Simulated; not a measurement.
# O8S4Sc8, PBEsol: a self-consistent calculation at fixed positions

Program: an electronic-structure code (development build), plane waves with its own PAW datasets. The cell is strained, with displaced atoms. It was generated, and needn't be a real material.

## Input

Lengths are in Å, energies in eV and positions fractional. Keys for the starting density, mixing and convergence are left out.

```yaml
crystal:
  lattice:
    - [5.256373, 3.035447, 0.000815]
    - [-1.759363, 3.047985, -0.00095]
    - [0.003138, -0.002088, 12.49222]
  atoms:
    - { symbol: O, position: [0.170501, 0.517212, 0.064071] }
    - { symbol: O, position: [0.66851, 0.0094, 0.061733] }
    - { symbol: O, position: [0.303337, 0.027091, 0.570514] }
    - { symbol: O, position: [0.833995, 0.545552, 0.56847] }
    - { symbol: O, position: [0.155109, 0.517577, 0.435331] }
    - { symbol: O, position: [0.647609, 0.016968, 0.409527] }
    - { symbol: O, position: [0.3074, 0.997585, 0.939476] }
    - { symbol: O, position: [0.833982, 0.490795, 0.936357] }
    - { symbol: S, position: [0.990948, 0.976016, 0.254422] }
    - { symbol: S, position: [0.461174, 0.455118, 0.24231] }
    - { symbol: S, position: [0.002053, 0.010765, 0.772346] }
    - { symbol: S, position: [0.479194, 0.567658, 0.741761] }
    - { symbol: Sc, position: [0.165749, 0.502981, 0.900248] }
    - { symbol: Sc, position: [0.70492, 0.007204, 0.892504] }
    - { symbol: Sc, position: [0.33803, 0.979465, 0.388137] }
    - { symbol: Sc, position: [0.830726, 0.547843, 0.396589] }
    - { symbol: Sc, position: [0.152292, 0.464471, 0.597947] }
    - { symbol: Sc, position: [0.695017, 0.026879, 0.61761] }
    - { symbol: Sc, position: [0.326306, 0.958751, 0.100305] }
    - { symbol: Sc, position: [0.829459, 0.52082, 0.138863] }
kpoints:
  mp_grid: { grid: [3, 5, 2], shift: [0.0, 0.0, 0.0] }
magnetization:
  spin_polarized: false
scf:
  occupations: { method: fermi_dirac }
  lower_state_search: "off"
hamiltonian:
  pseudopotentials: { kind: paw }
  xc: pbesol
basis:
  ecutwfc: 420
```

## Result

- Free energy: -24955.4515 eV per cell, -1247.7726 eV per atom (its zero depends on the PAW datasets)
- Energy extrapolated to zero smearing: -24955.4513 eV per cell
- Valence electrons: 160
- k-points at the start of the run: 16
- Spin: not polarised

Electrons near each atom are the smooth valence density's integral over a sphere (radii in Å: O 0.95, S 1.32, Sc 1.40). The spheres may overlap, only waves up to 11 Å⁻¹ are summed, and the values aren't ionic charges.

| Atom | Electrons |
|---|---|
| O 1 | 5.78 |
| O 2 | 5.67 |
| O 3 | 5.73 |
| O 4 | 5.79 |
| O 5 | 5.76 |
| O 6 | 5.75 |
| O 7 | 5.76 |
| O 8 | 5.75 |
| S 9 | 5.56 |
| S 10 | 5.49 |
| S 11 | 5.54 |
| S 12 | 5.39 |
| Sc 13 | 10.25 |
| Sc 14 | 10.08 |
| Sc 15 | 10.07 |
| Sc 16 | 10.05 |
| Sc 17 | 10.45 |
| Sc 18 | 9.77 |
| Sc 19 | 10.28 |
| Sc 20 | 9.72 |

Long-wave Fourier components of the smooth valence density, as the integral over the cell of the density times exp(-iG·r), in electrons:

| h k l | d, Å | Re | Im |
|---|---|---|---|
| 0 0 1 | 12.492 | 0.67 | -2.10 |
| 0 0 2 | 6.246 | 23.8 | 1.18 |
| 1 0 0 | 6.070 | 5.76 | -0.62 |
| 1 0 1 | 5.460 | -0.93 | 1.71 |
| 1 0 -1 | 5.459 | 0.10 | -3.86 |
| 1 0 2 | 4.354 | 1.67 | -4.28 |
| 1 0 -2 | 4.352 | 3.17 | -6.01 |
| 0 0 3 | 4.164 | 1.71 | 3.20 |
| 0 1 0 | 3.519 | 0.67 | 4.22 |
| 1 0 3 | 3.434 | -7.26 | 6.08 |
| 1 0 -3 | 3.433 | -4.35 | -8.34 |
| 0 1 -1 | 3.388 | -1.68 | -0.36 |
| 0 1 1 | 3.387 | 5.84 | 2.31 |
| 0 0 4 | 3.123 | -39.6 | 3.58 |

This state isn't known to be the ground state.
